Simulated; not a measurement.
# Pb4Br4F4, PBE: a self-consistent calculation at fixed positions

Program: an electronic-structure code (development build), plane waves with its own PAW datasets. The cell is a slab in vacuum. It was generated, and needn't be a real material.

## Input

Lengths are in Å, energies in eV and positions fractional. Keys for the starting density, mixing and convergence are left out.

```yaml
crystal:
  lattice:
    - [7.611979, 0.0, 0.0]
    - [-0.0759, -4.117504, 0.0]
    - [0.0, 0.0, 20.50287838]
  atoms:
    - { symbol: Pb, position: [0.195905, 0.002509, 0.35093123] }
    - { symbol: Pb, position: [0.201058, 0.956949, 0.55068043] }
    - { symbol: Pb, position: [0.80852, 0.47427, 0.44775815] }
    - { symbol: Pb, position: [0.823458, 0.446448, 0.65081805] }
    - { symbol: Br, position: [0.645486, 0.984656, 0.35155914] }
    - { symbol: Br, position: [0.656694, 0.943065, 0.55250069] }
    - { symbol: Br, position: [0.349396, 0.483316, 0.455283] }
    - { symbol: Br, position: [0.358898, 0.446721, 0.64810353] }
    - { symbol: F, position: [0.005893, 0.511868, 0.34918195] }
    - { symbol: F, position: [0.003641, 0.475761, 0.55101777] }
    - { symbol: F, position: [0.00422, 0.991428, 0.45022385] }
    - { symbol: F, position: [0.008932, 0.926508, 0.65053249] }
kpoints:
  mp_grid: { grid: [3, 5, 1], shift: [0.5, 0.5, 0.0] }
magnetization:
  spin_polarized: false
scf:
  occupations: { method: fermi_dirac }
hamiltonian:
  pseudopotentials: { kind: paw }
  xc: pbe
basis:
  ecutwfc: 420
```

## Result

- Free energy: -61998.9922 eV per cell, -5166.5827 eV per atom (its zero depends on the PAW datasets)
- Energy extrapolated to zero smearing: -61998.9922 eV per cell
- Valence electrons: 112
- k-points at the start of the run: 8
- Spin: not polarised

Electrons near each atom are the smooth valence density's integral over a sphere (radii in Å: Pb 1.40, Br 1.40, F 0.96). The spheres may overlap, only waves up to 11 Å⁻¹ are summed, and the values aren't ionic charges.

| Atom | Electrons |
|---|---|
| Pb 1 | 11.70 |
| Pb 2 | 11.79 |
| Pb 3 | 11.76 |
| Pb 4 | 11.71 |
| Br 5 | 6.04 |
| Br 6 | 6.06 |
| Br 7 | 6.08 |
| Br 8 | 6.04 |
| F 9 | 6.64 |
| F 10 | 6.68 |
| F 11 | 6.67 |
| F 12 | 6.65 |

Long-wave Fourier components of the smooth valence density, as the integral over the cell of the density times exp(-iG·r), in electrons:

| h k l | d, Å | Re | Im |
|---|---|---|---|
| 0 0 1 | 20.503 | -85.0 | 0.34 |
| 0 0 2 | 10.251 | 26.4 | -0.36 |
| 1 0 0 | 7.611 | 30.0 | -1.56 |
| 1 0 1 | 7.135 | -28.3 | 1.96 |
| 1 0 -1 | 7.135 | -17.2 | 0.60 |
| 0 0 3 | 6.834 | 18.3 | 0.14 |
| 1 0 2 | 6.111 | 10.2 | -1.18 |
| 1 0 -2 | 6.111 | 3.10 | -0.10 |
| 0 0 4 | 5.126 | -23.3 | 0.01 |
| 1 0 3 | 5.085 | 12.6 | -0.26 |
| 1 0 -3 | 5.085 | -0.22 | 0.49 |
| 1 0 4 | 4.251 | -24.6 | 1.12 |
| 1 0 -4 | 4.251 | 9.50 | -1.35 |
| 0 1 0 | 4.117 | -0.28 | 0.39 |

This state isn't known to be the ground state.
